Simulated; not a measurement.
# Pr2F5NaV, PBE +U: a self-consistent calculation at fixed positions

Program: an electronic-structure code (development build), plane waves with its own PAW datasets. The cell is a crystal's, with a point defect. It was generated, and needn't be a real material.

## Input

Lengths are in Å, energies in eV and positions fractional. Keys for the starting density, mixing and convergence are left out.

```yaml
crystal:
  lattice:
    - [-0.011847, 4.332444, 4.384026]
    - [4.304174, 0.024921, 4.347258]
    - [4.335435, 4.326937, -0.00634]
  atoms:
    - { symbol: Pr, position: [0.233097, 0.272838, 0.241729], spin: 2.0 }
    - { symbol: Pr, position: [0.716272, 0.759288, 0.774767], spin: 2.0 }
    - { symbol: F, position: [0.20639, 0.809185, 0.217171] }
    - { symbol: F, position: [0.240676, 0.772379, 0.76616] }
    - { symbol: F, position: [0.756179, 0.268033, 0.749397] }
    - { symbol: F, position: [0.225334, 0.219789, 0.750281] }
    - { symbol: F, position: [0.80713, 0.746575, 0.219147] }
    - { symbol: Na, position: [0.517711, 0.495931, 0.500047] }
    - { symbol: V, position: [0.986808, 0.028208, 0.014455], spin: -2.0 }
kpoints:
  mp_grid: { grid: [4, 4, 4], shift: [0.5, 0.5, 0.0] }
magnetization:
  spin_polarized: true
scf:
  occupations: { method: fermi_dirac }
hamiltonian:
  pseudopotentials: { kind: paw }
  xc: pbe
  hubbard:
    sites:
      - { species: Pr, l: f, u_eff: 5.33 }
      - { species: V, l: d, u_eff: 4.21 }
    projectors: all-electron-ortho-atomic
basis:
  ecutwfc: 420
```

## Result

- Free energy: -22314.1838 eV per cell, -2479.3538 eV per atom (its zero depends on the PAW datasets)
- Energy extrapolated to zero smearing: -22314.1705 eV per cell
- Valence electrons: 83
- k-points at the start of the run: 32
- Spin: collinear
- Total spin moment of the cell: about 3.0 μB

Electrons near each atom are the smooth valence density's integral over a sphere (radii in Å: Pr 1.40, F 0.96, Na 1.40, V 1.40). The spheres may overlap, only waves up to 11 Å⁻¹ are summed, and the values aren't ionic charges. The spin moments are the program's own, from other spheres that don't overlap.

| Atom | Electrons | Spin moment, μB |
|---|---|---|
| Pr 1 | 10.49 | 2.81 |
| Pr 2 | 10.49 | 2.85 |
| F 3 | 6.77 | -0.03 |
| F 4 | 6.69 | -0.01 |
| F 5 | 6.70 | -0.02 |
| F 6 | 6.74 | -0.02 |
| F 7 | 6.71 | -0.02 |
| Na 8 | 8.43 | 0.00 |
| V 9 | 12.73 | -1.98 |

Long-wave Fourier components of the smooth valence density, as its integral over the cell times exp(-iG·r), in electrons:

| h k l | d, Å | Re | Im |
|---|---|---|---|
| 1 0 0 | 5.029 | 7.66 | -4.68 |
| 0 0 1 | 5.020 | 8.06 | 5.39 |
| 1 1 1 | 5.011 | 8.64 | 5.11 |
| 0 1 0 | 4.972 | 5.56 | 3.82 |
| 1 1 0 | 4.369 | 8.10 | -4.75 |
| 0 1 1 | 4.325 | 19.1 | 2.37 |
| 1 0 1 | 4.317 | 8.15 | -5.75 |
| 1 0 -1 | 3.089 | 22.2 | 4.62 |
| 2 1 1 | 3.082 | 12.2 | -1.90 |
| 1 1 2 | 3.063 | 21.4 | -0.70 |
| 0 1 -1 | 3.060 | 11.6 | 2.20 |
| 1 2 1 | 3.059 | 21.7 | -7.88 |
| 1 -1 0 | 3.049 | 21.6 | -2.77 |
| 2 1 0 | 2.640 | -1.14 | -3.14 |

This state isn't known to be the ground state. An open f shell has many self-consistent states, and a run often ends in a higher one.
